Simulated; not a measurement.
# NiN2H2S2, a composed functional: a self-consistent calculation at fixed positions

Program: an electronic-structure code (development build), plane waves with its own PAW datasets. The cell is a known structure type with other elements put in, then strained and with its atoms displaced. It was generated, and needn't be a real material.

## Input

Lengths are in Å, energies in eV and positions fractional. Keys for the starting density, mixing and convergence are left out.

```yaml
crystal:
  lattice:
    - [0.064676, 3.75465, -0.00917]
    - [5.262422, -1.783435, -0.208675]
    - [2.107162, 0.048028, -5.967426]
  atoms:
    - { symbol: Ni, position: [0.011529, 0.015133, 0.9817] }
    - { symbol: "N", position: [0.870356, 0.748395, 0.830195] }
    - { symbol: "N", position: [0.132599, 0.268323, 0.171367] }
    - { symbol: H, position: [0.728787, 0.523186, 0.815871] }
    - { symbol: H, position: [0.228388, 0.470902, 0.208173] }
    - { symbol: S, position: [0.647224, 0.225007, 0.74869] }
    - { symbol: S, position: [0.385712, 0.762596, 0.249046] }
kpoints:
  mp_grid: { grid: [5, 4, 3], shift: [0.5, 0.0, 0.0] }
magnetization:
  spin_polarized: false
scf:
  occupations: { method: methfessel_paxton, width: 0.0116 }
  lower_state_search: "off"
hamiltonian:
  pseudopotentials: { kind: paw }
  xc:
    exchange: { pbe: { weight: 1.0, kappa: 0.916, mu: 0.107 } }
    correlation: pbe
basis:
  ecutwfc: 420
```

## Result

- Free energy: -8324.8806 eV per cell, -1189.2687 eV per atom (its zero depends on the PAW datasets)
- Energy extrapolated to zero smearing: -8324.8806 eV per cell
- Valence electrons: 42
- k-points at the start of the run: 31
- Spin: not polarised

Electrons near each atom are the smooth valence density's integral over a sphere (radii in Å: Ni 1.38, N 1.02, H 0.66, S 1.32). The spheres may overlap, only waves up to 11 Å⁻¹ are summed, and the values aren't ionic charges.

| Atom | Electrons |
|---|---|
| Ni 1 | 17.60 |
| N 2 | 4.41 |
| N 3 | 4.41 |
| H 4 | 0.67 |
| H 5 | 0.76 |
| S 6 | 5.04 |
| S 7 | 5.00 |

Long-wave Fourier components of the smooth valence density, as its integral over the cell times exp(-iG·r), in electrons:

| h k l | d, Å | Re | Im |
|---|---|---|---|
| 0 0 1 | 5.878 | 21.2 | 1.82 |
| 0 1 0 | 4.920 | 14.8 | -1.48 |
| 0 1 1 | 4.733 | 15.6 | 1.17 |
| 1 0 0 | 3.544 | 15.0 | -0.63 |
| 1 -1 0 | 3.470 | 14.5 | 1.27 |
| 1 0 1 | 3.236 | 6.48 | 0.95 |
| 0 1 -1 | 3.229 | 13.5 | -3.41 |
| 1 -1 -1 | 3.171 | 7.45 | -1.06 |
| 0 1 2 | 3.074 | 8.39 | 2.05 |
| 0 0 2 | 2.939 | 3.92 | 3.13 |
| 1 0 -1 | 2.867 | 23.2 | -2.66 |
| 1 -1 1 | 2.834 | 22.5 | 1.70 |
| 0 2 1 | 2.645 | 11.9 | -0.63 |
| 1 1 1 | 2.590 | 5.34 | -0.06 |

This state isn't known to be the ground state.
